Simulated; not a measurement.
# SC3H5Cl, B3LYP5: a self-consistent calculation at fixed positions

Program: an electronic-structure code (development build), plane waves with its own PAW datasets. The system is an isolated atom, molecule or cluster in a periodic box.

## Input

Lengths are in Å, energies in eV and positions fractional. Keys for the starting density, mixing and convergence are left out.

```yaml
crystal:
  lattice:
    - [12.670764, 0.0, 0.0]
    - [0.0, 13.07039, 0.0]
    - [0.0, 0.0, 12.988501]
  atoms:
    - { symbol: S, position: [0.352456603, 0.483133823, 0.496575832] }
    - { symbol: C, position: [0.464259591, 0.479311667, 0.412987561] }
    - { symbol: C, position: [0.393334638, 0.584959384, 0.58362196] }
    - { symbol: C, position: [0.532345484, 0.398817221, 0.419695141] }
    - { symbol: H, position: [0.478368506, 0.542749042, 0.363877181] }
    - { symbol: H, position: [0.358674516, 0.658319722, 0.55869028] }
    - { symbol: H, position: [0.476893478, 0.589176875, 0.58370057] }
    - { symbol: H, position: [0.3682986, 0.56655707, 0.656165534] }
    - { symbol: Cl, position: [0.647543397, 0.399367149, 0.343834466] }
    - { symbol: H, position: [0.51716657, 0.341680278, 0.474115545] }
kpoints:
  mp_grid: { grid: [1, 1, 1], shift: [0, 0, 0] }
magnetization:
  spin_polarized: false
scf:
  occupations: { method: fixed }
hamiltonian:
  pseudopotentials: { kind: paw }
  xc: b3lyp5
basis:
  ecutwfc: 420
```

## Result

- Free energy: -2823.0023 eV per cell, -282.3002 eV per atom (its zero depends on the PAW datasets)
- Valence electrons: 30
- k-points at the start of the run: 1
- Spin: not polarised

Electrons near each atom are the smooth valence density's integral over a sphere (radii in Å: S 1.32, C 1.06, H 0.66, Cl 1.28). The spheres may overlap, only waves up to 11 Å⁻¹ are summed, and the values aren't ionic charges.

| Atom | Electrons |
|---|---|
| S 1 | 5.69 |
| C 2 | 4.49 |
| C 3 | 4.59 |
| C 4 | 4.45 |
| H 5 | 0.91 |
| H 6 | 0.86 |
| H 7 | 0.92 |
| H 8 | 0.97 |
| Cl 9 | 6.33 |
| H 10 | 0.92 |

Long-wave Fourier components of the smooth valence density, as its integral over the cell times exp(-iG·r), in electrons:

| h k l | d, Å | Re | Im |
|---|---|---|---|
| 0 1 0 | 13.070 | -25.2 | -4.34 |
| 0 0 1 | 12.989 | -23.4 | -7.00 |
| 1 0 0 | 12.671 | -22.1 | -3.32 |
| 0 1 1 | 9.213 | 13.5 | 8.44 |
| 0 1 -1 | 9.213 | 26.1 | -3.07 |
| 1 1 0 | 9.098 | 23.8 | 6.76 |
| 1 -1 0 | 9.098 | 13.4 | 0.53 |
| 1 0 1 | 9.070 | 23.7 | 9.93 |
| 1 0 -1 | 9.070 | 11.4 | -0.38 |
| 1 1 1 | 7.452 | -18.4 | -12.7 |
| 1 1 -1 | 7.452 | -17.8 | -0.84 |
| 1 -1 1 | 7.452 | -20.6 | -5.25 |
| 1 -1 -1 | 7.452 | -2.29 | 0.17 |
| 0 2 0 | 6.535 | 14.0 | 6.12 |

This state isn't known to be the ground state.
